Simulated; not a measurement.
# CuZr2, a composed functional: a self-consistent calculation at fixed positions

Program: an electronic-structure code (development build), plane waves with its own PAW datasets. The cell is strained, with displaced atoms. It was generated, and needn't be a real material.

## Input

Lengths are in Å, energies in eV and positions fractional. Keys for the starting density, mixing and convergence are left out.

```yaml
crystal:
  lattice:
    - [0.003923, 3.221558, 6.9e-05]
    - [3.273181, 0.003923, -0.039796]
    - [1.70765, 1.61262, -5.740771]
  atoms:
    - { symbol: Cu, position: [0.93614, 0.006657, 0.007686] }
    - { symbol: Zr, position: [0.350386, 0.378914, 0.334832] }
    - { symbol: Zr, position: [0.656279, 0.711234, 0.625882] }
kpoints:
  mp_grid: { grid: [4, 4, 2], shift: [0, 0, 0] }
magnetization:
  spin_polarized: false
scf:
  occupations: { method: fermi_dirac }
hamiltonian:
  pseudopotentials: { kind: paw }
  xc:
    exchange: hjs_pbesol
    correlation: pbesol
    exx: { coeff: 0.272, omega: 0.28 }
basis:
  ecutwfc: 420
```

## Result

The hybrid ran on the mesh above. Its free energy and density were then corrected to a 6×6×3 mesh, by adding the change that a PBEsol run showed between the two meshes.

- Free energy: -14893.6281 eV per cell, -4964.5427 eV per atom (its zero depends on the PAW datasets)
- Valence electrons: 43
- k-points at the start of the run: 20
- Spin: not polarised

Electrons near each atom are the smooth valence density's integral over a sphere (radii in Å: Cu 1.40, Zr 1.40). The spheres may overlap, only waves up to 11 Å⁻¹ are summed, and the values aren't ionic charges.

| Atom | Electrons |
|---|---|
| Cu 1 | 18.43 |
| Zr 2 | 10.19 |
| Zr 3 | 10.15 |

Long-wave Fourier components of the smooth valence density, as its integral over the cell times exp(-iG·r), in electrons:

| h k l | d, Å | Re | Im |
|---|---|---|---|
| 0 0 1 | 5.720 | 5.79 | -2.31 |
| 0 1 1 | 3.167 | 10.3 | -0.59 |
| 0 1 0 | 3.126 | 9.00 | 1.10 |
| 1 0 0 | 3.101 | 6.73 | 5.96 |
| 1 0 1 | 3.101 | 10.3 | 4.79 |
| 0 0 2 | 2.860 | 11.7 | -2.05 |
| 0 1 2 | 2.514 | 22.1 | -2.17 |
| 1 0 -1 | 2.461 | 20.7 | 4.44 |
| 1 0 2 | 2.461 | 20.7 | 5.82 |
| 0 1 -1 | 2.454 | 21.3 | -3.40 |
| 1 1 1 | 2.299 | 19.7 | 2.46 |
| 1 -1 0 | 2.293 | 19.1 | 7.47 |
| 1 1 2 | 2.145 | 6.20 | 3.44 |
| 1 -1 -1 | 2.141 | 6.83 | 5.15 |

This state isn't known to be the ground state.
